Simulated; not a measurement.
# B4Ti2, HSE06: a self-consistent calculation at fixed positions

Program: an electronic-structure code (development build), plane waves with its own PAW datasets. The cell is a known structure type with other elements put in, at an estimated volume. It was generated, and needn't be a real material.

## Input

Lengths are in Å, energies in eV and positions fractional. Keys for the starting density, mixing and convergence are left out.

```yaml
crystal:
  lattice:
    - [4.739745, 0.0, 0.0]
    - [0.0, 2.923438, 0.0]
    - [0.0, 0.0, 4.127507]
  atoms:
    - { symbol: B, position: [0.059, 0.25, 0.639] }
    - { symbol: B, position: [0.441, 0.25, 0.639] }
    - { symbol: B, position: [0.559, 0.75, 0.361] }
    - { symbol: B, position: [0.941, 0.75, 0.361] }
    - { symbol: Ti, position: [0.25, 0.25, 0.1508], spin: 1.0 }
    - { symbol: Ti, position: [0.75, 0.75, 0.8492], spin: 1.0 }
kpoints:
  mp_grid: { grid: [2, 4, 3], shift: [0, 0, 0] }
magnetization:
  spin_polarized: true
scf:
  occupations: { method: fermi_dirac }
hamiltonian:
  pseudopotentials: { kind: paw }
  xc: hse06
basis:
  ecutwfc: 420
```

## Result

The hybrid ran on the mesh above. Its free energy and density were then corrected to a 4×6×4 mesh, by adding the change that a PBE run showed between the two meshes.

- Free energy: -5623.1456 eV per cell, -937.1909 eV per atom (its zero depends on the PAW datasets)
- Valence electrons: 36
- k-points at the start of the run: 12
- Spin: collinear
- Total spin moment of the cell: about 0.1 μB

Electrons near each atom are the smooth valence density's integral over a sphere (radii in Å: B 1.15, Ti 1.40). The spheres may overlap, only waves up to 11 Å⁻¹ are summed, and the values aren't ionic charges. The spin moments are the program's own, from other spheres that don't overlap.

| Atom | Electrons | Spin moment, μB |
|---|---|---|
| B 1 | 3.20 | 0.00 |
| B 2 | 3.20 | 0.00 |
| B 3 | 3.20 | 0.00 |
| B 4 | 3.20 | 0.00 |
| Ti 5 | 11.49 | 0.02 |
| Ti 6 | 11.49 | 0.02 |

Long-wave Fourier components of the smooth valence density, as its integral over the cell times exp(-iG·r), in electrons:

| h k l | d, Å | Re | Im |
|---|---|---|---|
| 0 0 1 | 4.128 | 5.17 | 0.00 |
| 1 0 1 | 3.113 | -10.5 | 0.00 |
| 1 0 -1 | 3.113 | 10.5 | 0.00 |
| 1 1 0 | 2.488 | -13.8 | 0.00 |
| 1 -1 0 | 2.488 | 13.8 | 0.00 |
| 0 1 1 | 2.386 | -6.60 | 0.00 |
| 0 1 -1 | 2.386 | 6.60 | 0.00 |
| 2 0 0 | 2.370 | -8.87 | 0.00 |
| 1 1 1 | 2.131 | -5.43 | 0.00 |
| 1 1 -1 | 2.131 | -5.43 | 0.00 |
| 1 -1 1 | 2.131 | 5.43 | 0.00 |
| 1 -1 -1 | 2.131 | 5.43 | 0.00 |
| 0 0 2 | 2.064 | -3.70 | 0.00 |
| 2 0 1 | 2.055 | -6.65 | 0.00 |

This state isn't known to be the ground state.
